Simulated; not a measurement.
# Ti2Sb2, r2SCAN: a self-consistent calculation at fixed positions

Program: an electronic-structure code (development build), plane waves with its own PAW datasets. The cell matches entry 1538725 of the Crystallography Open Database, at 1.016 times its volume per atom.

## Input

Lengths are in Å, energies in eV and positions fractional. Keys for the starting density, mixing and convergence are left out.

```yaml
crystal:
  lattice:
    - [4.13613855, 0.0, 0.0]
    - [-2.06806928, 3.5819965, 0.0]
    - [0.0, 0.0, 6.29617786]
  atoms:
    - { symbol: Ti, position: [0.3333, 0.6667, 0.25] }
    - { symbol: Ti, position: [0.6666, 0.3333, 0.75] }
    - { symbol: Sb, position: [0.0, 0.0, 0.0] }
    - { symbol: Sb, position: [0.0, 0.0, 0.5] }
kpoints:
  mp_grid: { grid: [5, 5, 3], shift: [0.0, 0.0, 0.5] }
magnetization:
  spin_polarized: false
scf:
  occupations: { method: methfessel_paxton, width: 0.1065 }
  lower_state_search: "off"
hamiltonian:
  pseudopotentials: { kind: paw }
  xc: r2scan
basis:
  ecutwfc: 500
```

## Result

- Free energy: -18007.6925 eV per cell, -4501.9231 eV per atom (its zero depends on the PAW datasets)
- Energy extrapolated to zero smearing: -18007.6927 eV per cell
- Valence electrons: 54
- k-points at the start of the run: 18
- Spin: not polarised

Electrons near each atom are the smooth valence density's integral over a sphere (radii in Å: Ti 1.40, Sb 1.40). The spheres may overlap, only waves up to 11 Å⁻¹ are summed, and the values aren't ionic charges.

| Atom | Electrons |
|---|---|
| Ti 1 | 10.69 |
| Ti 2 | 10.69 |
| Sb 3 | 13.32 |
| Sb 4 | 13.32 |

Long-wave Fourier components of the smooth valence density, as its integral over the cell times exp(-iG·r), in electrons:

| h k l | d, Å | Re | Im |
|---|---|---|---|
| 1 -1 0 | 3.582 | 12.1 | 0.00 |
| 1 0 0 | 3.582 | 12.1 | 0.00 |
| 0 1 0 | 3.582 | 12.1 | 0.00 |
| 0 0 2 | 3.148 | 3.57 | 0.00 |
| 1 0 1 | 3.113 | -12.9 | 0.00 |
| 1 0 -1 | 3.113 | 12.9 | 0.00 |
| 1 -1 1 | 3.113 | 12.9 | 0.00 |
| 1 -1 -1 | 3.113 | -12.9 | 0.00 |
| 0 1 1 | 3.113 | 12.9 | 0.00 |
| 0 1 -1 | 3.113 | -12.9 | 0.00 |
| 1 0 2 | 2.365 | 20.0 | 0.00 |
| 1 0 -2 | 2.365 | 20.0 | 0.00 |
| 1 -1 2 | 2.365 | 20.0 | 0.00 |
| 1 -1 -2 | 2.365 | 20.0 | 0.00 |

This state isn't known to be the ground state.
